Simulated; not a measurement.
# Si4P4Rh4, r2SCAN: a self-consistent calculation at fixed positions

Program: an electronic-structure code (development build), plane waves with its own PAW datasets. The cell is a known structure type with other elements put in, then strained and with its atoms displaced. It was generated, and needn't be a real material.

## Input

Lengths are in Å, energies in eV and positions fractional. Keys for the starting density, mixing and convergence are left out.

```yaml
crystal:
  lattice:
    - [6.373958, -0.017884, -0.007788]
    - [-0.010526, 3.682785, 0.011884]
    - [-0.008928, 0.023146, 7.183407]
  atoms:
    - { symbol: Si, position: [0.768674, 0.233172, 0.640433] }
    - { symbol: Si, position: [0.693544, 0.789326, 0.131364] }
    - { symbol: Si, position: [0.289259, 0.242683, 0.848829] }
    - { symbol: Si, position: [0.217825, 0.724705, 0.355226] }
    - { symbol: P, position: [0.032054, 0.281761, 0.184632] }
    - { symbol: P, position: [0.477739, 0.714265, 0.656098] }
    - { symbol: P, position: [0.513291, 0.284677, 0.338388] }
    - { symbol: P, position: [0.978598, 0.715585, 0.815433] }
    - { symbol: Rh, position: [0.122614, 0.257237, 0.550487] }
    - { symbol: Rh, position: [0.346979, 0.731805, 0.050499] }
    - { symbol: Rh, position: [0.625365, 0.269757, 0.950138] }
    - { symbol: Rh, position: [0.854911, 0.72586, 0.452642] }
kpoints:
  mp_grid: { grid: [3, 5, 3], shift: [0.5, 0.5, 0.0] }
magnetization:
  spin_polarized: false
scf:
  occupations: { method: fermi_dirac }
  lower_state_search: "off"
hamiltonian:
  pseudopotentials: { kind: paw }
  xc: r2scan
basis:
  ecutwfc: 500
```

## Result

- Free energy: -31252.4717 eV per cell, -2604.3726 eV per atom (its zero depends on the PAW datasets)
- Energy extrapolated to zero smearing: -31252.3768 eV per cell
- Valence electrons: 104
- k-points at the start of the run: 23
- Spin: not polarised

Electrons near each atom are the smooth valence density's integral over a sphere (radii in Å: Si 1.40, P 1.39, Rh 1.40). The spheres may overlap, only waves up to 11 Å⁻¹ are summed, and the values aren't ionic charges.

| Atom | Electrons |
|---|---|
| Si 1 | 3.97 |
| Si 2 | 3.92 |
| Si 3 | 3.96 |
| Si 4 | 4.02 |
| P 5 | 4.45 |
| P 6 | 4.47 |
| P 7 | 4.45 |
| P 8 | 4.41 |
| Rh 9 | 16.79 |
| Rh 10 | 16.78 |
| Rh 11 | 16.82 |
| Rh 12 | 16.72 |

Long-wave Fourier components of the smooth valence density, as its integral over the cell times exp(-iG·r), in electrons:

| h k l | d, Å | Re | Im |
|---|---|---|---|
| 0 0 1 | 7.183 | -1.21 | 0.34 |
| 1 0 0 | 6.374 | -0.08 | -0.80 |
| 1 0 -1 | 4.773 | -29.2 | -2.81 |
| 1 0 1 | 4.762 | -31.0 | -2.49 |
| 0 1 0 | 3.683 | -7.09 | -0.20 |
| 0 0 2 | 3.592 | 33.2 | -0.65 |
| 0 1 1 | 3.286 | 11.1 | 0.49 |
| 0 1 -1 | 3.269 | -11.0 | -0.27 |
| 1 -1 0 | 3.196 | -0.16 | -0.51 |
| 2 0 0 | 3.187 | -3.22 | -1.47 |
| 1 1 0 | 3.181 | 0.56 | -0.06 |
| 1 0 -2 | 3.132 | 15.6 | 2.02 |
| 1 0 2 | 3.126 | -16.3 | -0.90 |
| 1 -1 -1 | 2.928 | -25.9 | -1.96 |

This state isn't known to be the ground state.
